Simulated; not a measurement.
# PC, r2SCAN +U: a self-consistent calculation at fixed positions

Program: an electronic-structure code (development build), plane waves with its own PAW datasets. The cell is a known structure type with other elements put in, at an estimated volume. It was generated, and needn't be a real material.

## Input

Lengths are in Å, energies in eV and positions fractional. Keys for the starting density, mixing and convergence are left out.

```yaml
crystal:
  lattice:
    - [0.0, 2.321335, 2.321335]
    - [2.321335, 0.0, 2.321335]
    - [2.321335, 2.321335, 0.0]
  atoms:
    - { symbol: P, position: [0.5, 0.5, 0.5] }
    - { symbol: C, position: [0.0, 0.0, 0.0] }
kpoints:
  mp_grid: { grid: [7, 7, 7], shift: [0.0, 0.0, 0.0] }
magnetization:
  spin_polarized: false
scf:
  occupations: { method: gaussian, width: 0.1057 }
  lower_state_search: "off"
hamiltonian:
  pseudopotentials: { kind: paw }
  xc: r2scan
  hubbard:
    projectors: all-electron-ortho-atomic
    sites: [{ species: C, l: p, u_eff: 4.19 }]
basis:
  ecutwfc: 500
```

## Result

- Free energy: -1003.9897 eV per cell, -501.9948 eV per atom (its zero depends on the PAW datasets)
- Energy extrapolated to zero smearing: -1003.9862 eV per cell
- Valence electrons: 9
- k-points at the start of the run: 20
- Spin: not polarised

Electrons near each atom are the smooth valence density's integral over a sphere (radii in Å: P 1.39, C 1.06). The spheres may overlap, only waves up to 11 Å⁻¹ are summed, and the values aren't ionic charges.

| Atom | Electrons |
|---|---|
| P 1 | 4.24 |
| C 2 | 3.42 |

Eigenvalues of the Hubbard occupation matrices (for one spin):

- C 2 2p: 0.51 0.51 0.51

Long-wave Fourier components of the smooth valence density, as its integral over the cell times exp(-iG·r), in electrons:

| h k l | d, Å | Re | Im |
|---|---|---|---|
| 0 0 1 | 2.680 | 0.76 | 0.00 |
| 0 1 0 | 2.680 | 0.76 | 0.00 |
| 1 0 0 | 2.680 | 0.76 | 0.00 |
| 1 1 1 | 2.680 | 0.76 | 0.00 |
| 0 1 1 | 2.321 | 2.27 | 0.00 |
| 1 0 1 | 2.321 | 2.27 | 0.00 |
| 1 1 0 | 2.321 | 2.27 | 0.00 |
| 0 1 -1 | 1.641 | 0.46 | 0.00 |
| 1 0 -1 | 1.641 | 0.46 | 0.00 |
| 1 1 2 | 1.641 | 0.46 | 0.00 |
| 1 2 1 | 1.641 | 0.46 | 0.00 |
| 1 -1 0 | 1.641 | 0.46 | 0.00 |
| 2 1 1 | 1.641 | 0.46 | 0.00 |
| 0 1 2 | 1.400 | 0.44 | 0.00 |

This state isn't known to be the ground state.
